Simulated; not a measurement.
# CH4, PBE: a self-consistent calculation at fixed positions

Program: an electronic-structure code (development build), plane waves with its own PAW datasets. The system is an isolated atom, molecule or cluster in a periodic box.

## Input

Lengths are in Å, energies in eV and positions fractional. Keys for the starting density, mixing and convergence are left out.

```yaml
crystal:
  lattice:
    - [10.200897, 0.0, 0.0]
    - [0.0, 10.28716, 0.0]
    - [0.0, 0.0, 10.271049]
  atoms:
    - { symbol: C, position: [0.515556256, 0.504884324, 0.478976109] }
    - { symbol: H, position: [0.516594889, 0.419431932, 0.420089868] }
    - { symbol: H, position: [0.422978832, 0.5206814, 0.523278833] }
    - { symbol: H, position: [0.577021168, 0.48486857, 0.579910132] }
    - { symbol: H, position: [0.546920274, 0.580568068, 0.428786927] }
kpoints:
  mp_grid: { grid: [1, 1, 1], shift: [0.0, 0.0, 0.0] }
magnetization:
  spin_polarized: false
scf:
  occupations: { method: fermi_dirac }
  lower_state_search: "off"
hamiltonian:
  pseudopotentials: { kind: paw }
  xc: pbe
basis:
  ecutwfc: 420
```

## Result

- Free energy: -315.1460 eV per cell, -63.0292 eV per atom (its zero depends on the PAW datasets)
- Energy extrapolated to zero smearing: -315.1460 eV per cell
- Valence electrons: 8
- k-points at the start of the run: 1
- Spin: not polarised

Electrons near each atom are the smooth valence density's integral over a sphere (radii in Å: C 1.06, H 0.66). The spheres may overlap, only waves up to 11 Å⁻¹ are summed, and the values aren't ionic charges.

| Atom | Electrons |
|---|---|
| C 1 | 4.64 |
| H 2 | 0.90 |
| H 3 | 0.91 |
| H 4 | 0.73 |
| H 5 | 1.01 |

Long-wave Fourier components of the smooth valence density, as its integral over the cell times exp(-iG·r), in electrons:

| h k l | d, Å | Re | Im |
|---|---|---|---|
| 0 1 0 | 10.287 | -7.43 | 0.15 |
| 0 0 1 | 10.271 | -7.32 | -0.78 |
| 1 0 0 | 10.201 | -7.38 | 0.76 |
| 0 1 1 | 7.268 | 6.83 | 0.50 |
| 0 1 -1 | 7.268 | 6.79 | -0.82 |
| 1 1 0 | 7.243 | 6.86 | -0.81 |
| 1 -1 0 | 7.243 | 6.85 | -0.56 |
| 1 0 1 | 7.238 | 6.81 | 0.14 |
| 1 0 -1 | 7.238 | 6.70 | -1.43 |
| 1 1 1 | 5.920 | -6.34 | 0.10 |
| 1 1 -1 | 5.920 | -6.25 | 1.34 |
| 1 -1 1 | 5.920 | -6.31 | -0.27 |
| 1 -1 -1 | 5.920 | -6.25 | 1.17 |
| 0 2 0 | 5.144 | 5.96 | -0.27 |

This state isn't known to be the ground state.
